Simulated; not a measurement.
# Mn3Se3, r2SCAN: a self-consistent calculation at fixed positions

Program: an electronic-structure code (development build), plane waves with its own PAW datasets. The cell is a slab in vacuum. It was generated, and needn't be a real material.

## Input

Lengths are in Å, energies in eV and positions fractional. Keys for the starting density, mixing and convergence are left out.

```yaml
crystal:
  lattice:
    - [5.662198, 0.0, 0.0]
    - [-0.033254, 4.054578, 0.0]
    - [0.0, 0.0, 21.5428847]
  atoms:
    - { symbol: Mn, position: [0.243175, 0.191575, 0.39456183] }
    - { symbol: Mn, position: [0.764526, 0.659194, 0.49866711] }
    - { symbol: Mn, position: [0.247055, 0.238774, 0.60543817] }
    - { symbol: Se, position: [0.478675, 0.78459, 0.39606281] }
    - { symbol: Se, position: [0.9849, 0.174516, 0.49108643] }
    - { symbol: Se, position: [0.518588, 0.671262, 0.59461799] }
kpoints:
  mp_grid: { grid: [3, 5, 1], shift: [0.0, 0.5, 0.0] }
magnetization:
  spin_polarized: false
scf:
  occupations: { method: fermi_dirac }
  lower_state_search: "off"
hamiltonian:
  pseudopotentials: { kind: paw }
  xc: r2scan
efield:
  axis: 3
  dipole_correction: true
  amplitude: -0.201
basis:
  ecutwfc: 500
```

## Result

- Free energy: -28137.9213 eV per cell, -4689.6536 eV per atom (its zero depends on the PAW datasets)
- Energy extrapolated to zero smearing: -28137.7065 eV per cell
- Valence electrons: 93
- k-points at the start of the run: 8
- Spin: not polarised

Electrons near each atom are the smooth valence density's integral over a sphere (radii in Å: Mn 1.40, Se 1.40). The spheres may overlap, only waves up to 11 Å⁻¹ are summed, and the values aren't ionic charges.

| Atom | Electrons |
|---|---|
| Mn 1 | 14.32 |
| Mn 2 | 14.25 |
| Mn 3 | 13.97 |
| Se 4 | 15.13 |
| Se 5 | 15.12 |
| Se 6 | 15.03 |

Long-wave Fourier components of the smooth valence density, as its integral over the cell times exp(-iG·r), in electrons:

| h k l | d, Å | Re | Im |
|---|---|---|---|
| 0 0 1 | 21.543 | -79.9 | -1.73 |
| 0 0 2 | 10.771 | 46.8 | 2.50 |
| 0 0 3 | 7.181 | -8.66 | -2.04 |
| 1 0 0 | 5.662 | -12.3 | -12.1 |
| 1 0 1 | 5.476 | 5.13 | 6.07 |
| 1 0 -1 | 5.476 | 8.94 | 6.81 |
| 0 0 4 | 5.386 | -18.4 | 0.94 |
| 1 0 2 | 5.012 | 9.23 | 9.20 |
| 1 0 -2 | 5.012 | 3.37 | 6.37 |
| 1 0 3 | 4.446 | -24.3 | -27.0 |
| 1 0 -3 | 4.446 | -19.0 | -20.4 |
| 0 0 5 | 4.309 | 25.2 | -0.32 |
| 0 1 0 | 4.055 | 1.20 | -0.60 |
| 0 1 1 | 3.985 | 0.62 | -7.24 |

This state isn't known to be the ground state.
